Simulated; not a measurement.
# SC2BH7, a composed functional: a self-consistent calculation at fixed positions

Program: an electronic-structure code (development build), plane waves with its own PAW datasets. The system is an isolated atom, molecule or cluster in a periodic box.

## Input

Lengths are in Å, energies in eV and positions fractional. Keys for the starting density, mixing and convergence are left out.

```yaml
crystal:
  lattice:
    - [12.80093, 0.0, 0.0]
    - [0.0, 13.709359, 0.0]
    - [0.0, 0.0, 15.542034]
  atoms:
    - { symbol: S, position: [0.572568161, 0.408997843, 0.534186163] }
    - { symbol: C, position: [0.521492702, 0.508138456, 0.595193946] }
    - { symbol: B, position: [0.517964504, 0.444198116, 0.429790606] }
    - { symbol: C, position: [0.495637868, 0.565781826, 0.408284131] }
    - { symbol: H, position: [0.516200077, 0.485854907, 0.657871966] }
    - { symbol: H, position: [0.449539705, 0.535524617, 0.569785224] }
    - { symbol: H, position: [0.584611009, 0.565192723, 0.591191931] }
    - { symbol: H, position: [0.491085224, 0.387863905, 0.370311041] }
    - { symbol: H, position: [0.517881188, 0.582662224, 0.342128034] }
    - { symbol: H, position: [0.415388991, 0.58118454, 0.414314277] }
    - { symbol: H, position: [0.541381004, 0.612136095, 0.452233182] }
kpoints:
  mp_grid: { grid: [1, 1, 1], shift: [0.0, 0.0, 0.0] }
magnetization:
  spin_polarized: false
scf:
  occupations: { method: fermi_dirac, width: 0.0151 }
  lower_state_search: "off"
hamiltonian:
  pseudopotentials: { kind: paw }
  xc: { exchange: r2scan, correlation: pbesol }
basis:
  ecutwfc: 500
```

## Result

- Free energy: -1685.2573 eV per cell, -153.2052 eV per atom (its zero depends on the PAW datasets)
- Energy extrapolated to zero smearing: -1685.2573 eV per cell
- Valence electrons: 24
- k-points at the start of the run: 1
- Spin: not polarised

Electrons near each atom are the smooth valence density's integral over a sphere (radii in Å: S 1.32, C 1.06, B 1.15, H 0.66). The spheres may overlap, only waves up to 11 Å⁻¹ are summed, and the values aren't ionic charges.

| Atom | Electrons |
|---|---|
| S 1 | 5.72 |
| C 2 | 4.61 |
| B 3 | 3.04 |
| C 4 | 4.52 |
| H 5 | 0.97 |
| H 6 | 0.91 |
| H 7 | 0.84 |
| H 8 | 0.76 |
| H 9 | 0.87 |
| H 10 | 0.92 |
| H 11 | 0.87 |

Long-wave Fourier components of the smooth valence density, as its integral over the cell times exp(-iG·r), in electrons:

| h k l | d, Å | Re | Im |
|---|---|---|---|
| 0 0 1 | 15.542 | -20.1 | -0.54 |
| 0 1 0 | 13.709 | -21.0 | -0.97 |
| 1 0 0 | 12.801 | -22.2 | 3.40 |
| 0 1 1 | 10.281 | 18.7 | 1.30 |
| 0 1 -1 | 10.281 | 16.4 | 1.03 |
| 1 0 1 | 9.881 | 17.4 | -2.40 |
| 1 0 -1 | 9.881 | 19.6 | -3.77 |
| 1 1 0 | 9.356 | 20.8 | -2.16 |
| 1 -1 0 | 9.356 | 18.1 | -3.52 |
| 1 1 1 | 8.016 | -17.5 | 1.56 |
| 1 1 -1 | 8.016 | -17.4 | 1.82 |
| 1 -1 1 | 8.016 | -12.9 | 3.04 |
| 1 -1 -1 | 8.016 | -16.9 | 3.83 |
| 0 0 2 | 7.771 | 10.8 | 0.55 |

This state isn't known to be the ground state.
